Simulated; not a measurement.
# Cl6Sc2Rb2, LDA: a self-consistent calculation at fixed positions

Program: an electronic-structure code (development build), plane waves with its own PAW datasets. The cell is a known structure type with other elements put in, then strained and with its atoms displaced. It was generated, and needn't be a real material.

## Input

Lengths are in Å, energies in eV and positions fractional. Keys for the starting density, mixing and convergence are left out.

```yaml
crystal:
  lattice:
    - [7.094869, -0.126096, 0.05941]
    - [-3.656637, 6.381612, 0.023359]
    - [0.048862, 0.050394, 5.943716]
  atoms:
    - { symbol: Cl, position: [0.156848, 0.848251, 0.281464] }
    - { symbol: Cl, position: [0.271504, 0.148124, 0.709619] }
    - { symbol: Cl, position: [0.186687, 0.315342, 0.276334] }
    - { symbol: Cl, position: [0.771396, 0.126295, 0.761956] }
    - { symbol: Cl, position: [0.674377, 0.820679, 0.274185] }
    - { symbol: Cl, position: [0.890158, 0.672982, 0.776821] }
    - { symbol: Sc, position: [0.050717, 0.019096, 0.008289] }
    - { symbol: Sc, position: [0.994886, 0.058666, 0.519659] }
    - { symbol: Rb, position: [0.32642, 0.653473, 0.739852] }
    - { symbol: Rb, position: [0.677104, 0.284775, 0.268456] }
kpoints:
  mp_grid: { grid: [3, 3, 3], shift: [0.5, 0.0, 0.5] }
magnetization:
  spin_polarized: false
scf:
  occupations: { method: fermi_dirac }
  lower_state_search: "off"
hamiltonian:
  pseudopotentials: { kind: paw }
  xc: lda
basis:
  ecutwfc: 420
```

## Result

- Free energy: -16801.0089 eV per cell, -1680.1009 eV per atom (its zero depends on the PAW datasets)
- Energy extrapolated to zero smearing: -16800.9306 eV per cell
- Valence electrons: 82
- k-points at the start of the run: 14
- Spin: not polarised

Electrons near each atom are the smooth valence density's integral over a sphere (radii in Å: Cl 1.28, Sc 1.40, Rb 1.40). The spheres may overlap, only waves up to 11 Å⁻¹ are summed, and the values aren't ionic charges.

| Atom | Electrons |
|---|---|
| Cl 1 | 6.24 |
| Cl 2 | 6.54 |
| Cl 3 | 6.37 |
| Cl 4 | 6.24 |
| Cl 5 | 6.21 |
| Cl 6 | 6.19 |
| Sc 7 | 9.97 |
| Sc 8 | 10.43 |
| Rb 9 | 7.43 |
| Rb 10 | 7.43 |

Long-wave Fourier components of the smooth valence density, as its integral over the cell times exp(-iG·r), in electrons:

| h k l | d, Å | Re | Im |
|---|---|---|---|
| 0 1 0 | 6.315 | 21.2 | -4.43 |
| 1 -1 0 | 6.278 | 16.4 | 1.77 |
| 1 0 0 | 6.092 | 19.2 | -3.82 |
| 0 0 1 | 5.942 | -4.31 | 0.66 |
| 0 1 1 | 4.365 | -3.74 | 2.54 |
| 1 -1 1 | 4.330 | -2.45 | -5.53 |
| 1 0 1 | 4.304 | 3.11 | 2.04 |
| 1 -1 -1 | 4.302 | 1.54 | -3.70 |
| 0 1 -1 | 4.291 | 2.46 | 3.59 |
| 1 0 -1 | 4.206 | -2.14 | -1.99 |
| 1 -2 0 | 3.677 | 13.5 | 2.80 |
| 1 1 0 | 3.565 | 14.7 | -1.81 |
| 2 -1 0 | 3.545 | 14.3 | -11.9 |
| 0 2 0 | 3.158 | -3.54 | -9.76 |

This state isn't known to be the ground state.
